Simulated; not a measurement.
# Ga2F2, PBE: a self-consistent calculation at fixed positions

Program: an electronic-structure code (development build), plane waves with its own PAW datasets. The cell is a known structure type with other elements put in, at an estimated volume. It was generated, and needn't be a real material.

## Input

Lengths are in Å, energies in eV and positions fractional. Keys for the starting density, mixing and convergence are left out.

```yaml
crystal:
  lattice:
    - [3.174901, 0.0, 0.0]
    - [-1.587451, 2.749549, 0.0]
    - [-1.587451, 0.916516, 7.118625]
  atoms:
    - { symbol: Ga, position: [0.22101, 0.77899, 0.66303] }
    - { symbol: Ga, position: [0.77899, 0.22101, 0.33697] }
    - { symbol: F, position: [0.3843, 0.6157, 0.1529] }
    - { symbol: F, position: [0.6157, 0.3843, 0.8471] }
kpoints:
  mp_grid: { grid: [7, 7, 3], shift: [0.0, 0.0, 0.0] }
magnetization:
  spin_polarized: false
scf:
  occupations: { method: fermi_dirac }
  lower_state_search: "off"
hamiltonian:
  pseudopotentials: { kind: paw }
  xc: pbe
basis:
  ecutwfc: 420
```

## Result

- Free energy: -9182.7871 eV per cell, -2295.6968 eV per atom (its zero depends on the PAW datasets)
- Energy extrapolated to zero smearing: -9182.7864 eV per cell
- Valence electrons: 40
- k-points at the start of the run: 44
- Spin: not polarised

Electrons near each atom are the smooth valence density's integral over a sphere (radii in Å: Ga 1.40, F 0.96). The spheres may overlap, only waves up to 11 Å⁻¹ are summed, and the values aren't ionic charges.

| Atom | Electrons |
|---|---|
| Ga 1 | 11.75 |
| Ga 2 | 11.75 |
| F 3 | 6.62 |
| F 4 | 6.62 |

Long-wave Fourier components of the smooth valence density, as its integral over the cell times exp(-iG·r), in electrons:

| h k l | d, Å | Re | Im |
|---|---|---|---|
| 0 0 1 | 7.119 | -4.66 | 0.00 |
| 0 0 2 | 3.559 | -12.7 | 0.00 |
| 0 1 0 | 2.727 | -4.58 | 0.00 |
| 1 0 0 | 2.727 | -4.58 | 0.00 |
| 1 -1 -1 | 2.727 | -4.58 | 0.00 |
| 0 1 1 | 2.663 | -14.6 | 0.00 |
| 1 0 -1 | 2.663 | -14.6 | 0.00 |
| 1 -1 0 | 2.663 | -14.6 | 0.00 |
| 0 1 -1 | 2.444 | 2.59 | 0.00 |
| 1 0 1 | 2.444 | 2.59 | 0.00 |
| 1 -1 -2 | 2.444 | 2.59 | 0.00 |
| 0 0 3 | 2.373 | 6.64 | 0.00 |
| 0 1 2 | 2.312 | 20.4 | 0.00 |
| 1 0 -2 | 2.312 | 20.4 | 0.00 |

This state isn't known to be the ground state.
